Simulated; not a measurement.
# Lu2F2O4H4, PBE: a self-consistent calculation at fixed positions

Program: an electronic-structure code (development build), plane waves with its own PAW datasets. The cell is a known structure type with other elements put in, at an estimated volume. It was generated, and needn't be a real material.

## Input

Lengths are in Å, energies in eV and positions fractional. Keys for the starting density, mixing and convergence are left out.

```yaml
crystal:
  lattice:
    - [5.829126, 0.0, 0.0]
    - [0.0, 3.31174, 0.0]
    - [-1.589603, 0.0, 5.967456]
  atoms:
    - { symbol: Lu, position: [0.27931, 0.25, 0.10637] }
    - { symbol: Lu, position: [0.72069, 0.75, 0.89363] }
    - { symbol: F, position: [0.2271, 0.75, 0.4222] }
    - { symbol: F, position: [0.7729, 0.25, 0.5778] }
    - { symbol: O, position: [0.1052, 0.75, 0.906] }
    - { symbol: O, position: [0.8948, 0.25, 0.094] }
    - { symbol: H, position: [0.131, 0.75, 0.7645] }
    - { symbol: H, position: [0.869, 0.25, 0.2355] }
    - { symbol: O, position: [0.5412, 0.75, 0.1582] }
    - { symbol: O, position: [0.4588, 0.25, 0.8418] }
    - { symbol: H, position: [0.6442, 0.75, 0.2996] }
    - { symbol: H, position: [0.3558, 0.25, 0.7004] }
kpoints:
  mp_grid: { grid: [3, 5, 3], shift: [0.0, 0.0, 0.5] }
magnetization:
  spin_polarized: false
scf:
  occupations: { method: fermi_dirac }
  lower_state_search: "off"
hamiltonian:
  pseudopotentials: { kind: paw }
  xc: pbe
total_charge: -2
basis:
  ecutwfc: 420
```

## Result

- Free energy: -33400.0456 eV per cell, -2783.3371 eV per atom (its zero depends on the PAW datasets)
- Energy extrapolated to zero smearing: -33399.9952 eV per cell
- Valence electrons: 94
- k-points at the start of the run: 15
- Spin: not polarised

Electrons near each atom are the smooth valence density's integral over a sphere (radii in Å: Lu 1.40, F 0.96, O 0.95, H 0.66). The spheres may overlap, only waves up to 11 Å⁻¹ are summed, and the values aren't ionic charges.

| Atom | Electrons |
|---|---|
| Lu 1 | 23.55 |
| Lu 2 | 23.55 |
| F 3 | 6.69 |
| F 4 | 6.69 |
| O 5 | 6.08 |
| O 6 | 6.08 |
| H 7 | 1.19 |
| H 8 | 1.19 |
| O 9 | 6.07 |
| O 10 | 6.07 |
| H 11 | 1.19 |
| H 12 | 1.19 |

Long-wave Fourier components of the smooth valence density, as its integral over the cell times exp(-iG·r), in electrons:

| h k l | d, Å | Re | Im |
|---|---|---|---|
| 0 0 1 | 5.968 | 38.2 | 0.00 |
| 1 0 0 | 5.633 | -8.02 | 0.00 |
| 1 0 -1 | 4.752 | 17.5 | 0.00 |
| 1 0 1 | 3.654 | -26.8 | 0.00 |
| 0 0 2 | 2.984 | 12.2 | 0.00 |
| 1 0 -2 | 2.972 | 22.5 | 0.00 |
| 0 1 1 | 2.896 | -13.4 | 0.00 |
| 0 1 -1 | 2.896 | 13.4 | 0.00 |
| 1 1 0 | 2.855 | -19.3 | 0.00 |
| 1 -1 0 | 2.855 | 19.3 | 0.00 |
| 2 0 -1 | 2.845 | -16.9 | 0.00 |
| 2 0 0 | 2.816 | -31.7 | 0.00 |
| 1 1 -1 | 2.717 | -23.5 | 0.00 |
| 1 -1 -1 | 2.717 | 23.5 | 0.00 |

This state isn't known to be the ground state.
